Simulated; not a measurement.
# Al2O2Cl2, PBE: a self-consistent calculation at fixed positions

Program: an electronic-structure code (development build), plane waves with its own PAW datasets. The cell is strained, with displaced atoms. It was generated, and needn't be a real material.

## Input

Lengths are in Å, energies in eV and positions fractional. Keys for the starting density, mixing and convergence are left out.

```yaml
crystal:
  lattice:
    - [3.527014, 0.028387, -0.016586]
    - [0.028309, 3.679015, 0.117297]
    - [-0.035143, 0.249215, 7.209153]
  atoms:
    - { symbol: Al, position: [0.023408, 0.498825, 0.073055] }
    - { symbol: Al, position: [0.493652, 0.997713, 0.926486] }
    - { symbol: O, position: [0.98101, 0.993668, 0.935474] }
    - { symbol: O, position: [0.475631, 0.468565, 0.062208] }
    - { symbol: Cl, position: [0.995283, 0.017276, 0.297279] }
    - { symbol: Cl, position: [0.498297, 0.514899, 0.691937] }
kpoints:
  mp_grid: { grid: [5, 5, 3], shift: [0.0, 0.0, 0.5] }
magnetization:
  spin_polarized: false
scf:
  occupations: { method: fermi_dirac }
  lower_state_search: "off"
hamiltonian:
  pseudopotentials: { kind: paw }
  xc: pbe
basis:
  ecutwfc: 420
```

## Result

- Free energy: -4375.2088 eV per cell, -729.2015 eV per atom (its zero depends on the PAW datasets)
- Energy extrapolated to zero smearing: -4375.2088 eV per cell
- Valence electrons: 32
- k-points at the start of the run: 38
- Spin: not polarised

Electrons near each atom are the smooth valence density's integral over a sphere (radii in Å: Al 1.40, O 0.95, Cl 1.28). The spheres may overlap, only waves up to 11 Å⁻¹ are summed, and the values aren't ionic charges.

| Atom | Electrons |
|---|---|
| Al 1 | 3.77 |
| Al 2 | 3.45 |
| O 3 | 5.91 |
| O 4 | 5.93 |
| Cl 5 | 6.28 |
| Cl 6 | 6.25 |

Long-wave Fourier components of the smooth valence density, as its integral over the cell times exp(-iG·r), in electrons:

| h k l | d, Å | Re | Im |
|---|---|---|---|
| 0 0 1 | 7.197 | 10.2 | -0.04 |
| 0 1 0 | 3.672 | 0.08 | -0.88 |
| 0 0 2 | 3.599 | 0.89 | -0.39 |
| 1 0 0 | 3.526 | 0.02 | -0.26 |
| 0 1 1 | 3.363 | -0.95 | -4.16 |
| 0 1 -1 | 3.187 | 1.49 | 2.50 |
| 1 0 -1 | 3.180 | 0.63 | 3.74 |
| 1 0 1 | 3.154 | -0.16 | -4.24 |
| 0 1 2 | 2.660 | -0.66 | 9.38 |
| 1 1 0 | 2.564 | 13.0 | 1.68 |
| 1 0 -2 | 2.532 | 0.60 | -8.62 |
| 1 -1 0 | 2.523 | 13.1 | 0.86 |
| 1 0 2 | 2.506 | -1.16 | 8.12 |
| 0 1 -2 | 2.489 | 0.14 | -9.22 |

This state isn't known to be the ground state.
